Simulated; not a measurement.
# Zn2Si2Eu2, PBEsol: a self-consistent calculation at fixed positions

Program: an electronic-structure code (development build), plane waves with its own PAW datasets. The cell is strained, with displaced atoms. It was generated, and needn't be a real material.

## Input

Lengths are in Å, energies in eV and positions fractional. Keys for the starting density, mixing and convergence are left out.

```yaml
crystal:
  lattice:
    - [2.257225, 3.765822, -0.020762]
    - [-2.120136, 3.686673, 0.056116]
    - [-0.153969, 0.04088, 8.533]
  atoms:
    - { symbol: Zn, position: [0.307091, 0.446458, 0.211835] }
    - { symbol: Zn, position: [0.625384, 0.771969, 0.767073] }
    - { symbol: Si, position: [0.308041, 0.331585, 0.751903] }
    - { symbol: Si, position: [0.651243, 0.698152, 0.297637] }
    - { symbol: Eu, position: [0.006842, 0.0116, 0.997907] }
    - { symbol: Eu, position: [0.92524, 0.085711, 0.495505] }
kpoints:
  mp_grid: { grid: [5, 5, 2], shift: [0.0, 0.5, 0.5] }
magnetization:
  spin_polarized: false
scf:
  occupations: { method: fermi_dirac }
hamiltonian:
  pseudopotentials: { kind: paw }
  xc: pbesol
basis:
  ecutwfc: 420
```

## Result

- Free energy: -25122.2957 eV per cell, -4187.0493 eV per atom (its zero depends on the PAW datasets)
- Energy extrapolated to zero smearing: -25121.4035 eV per cell
- Valence electrons: 66
- k-points at the start of the run: 25
- Spin: not polarised

Electrons near each atom are the smooth valence density's integral over a sphere (radii in Å: Zn 1.40, Si 1.40, Eu 1.40). The spheres may overlap, only waves up to 11 Å⁻¹ are summed, and the values aren't ionic charges.

| Atom | Electrons |
|---|---|
| Zn 1 | 11.36 |
| Zn 2 | 11.50 |
| Si 3 | 3.38 |
| Si 4 | 3.22 |
| Eu 5 | 14.71 |
| Eu 6 | 14.71 |

Long-wave Fourier components of the smooth valence density, as its integral over the cell times exp(-iG·r), in electrons:

| h k l | d, Å | Re | Im |
|---|---|---|---|
| 0 0 1 | 8.529 | 2.95 | 0.17 |
| 0 0 2 | 4.264 | 2.32 | -0.12 |
| 1 0 0 | 3.833 | 10.1 | 2.34 |
| 1 1 0 | 3.724 | 13.1 | 1.59 |
| 0 1 0 | 3.712 | 12.0 | -0.35 |
| 1 0 -1 | 3.531 | 11.8 | -4.12 |
| 1 0 1 | 3.463 | -11.8 | -10.3 |
| 0 1 1 | 3.449 | -9.46 | 13.7 |
| 1 1 1 | 3.426 | 11.3 | -6.20 |
| 1 1 -1 | 3.400 | -12.3 | 9.13 |
| 0 1 -1 | 3.360 | 8.93 | -4.65 |
| 1 0 -2 | 2.888 | 32.1 | 4.68 |
| 0 1 2 | 2.851 | 20.2 | -6.45 |
| 0 0 3 | 2.843 | -7.29 | -2.40 |

This state isn't known to be the ground state.
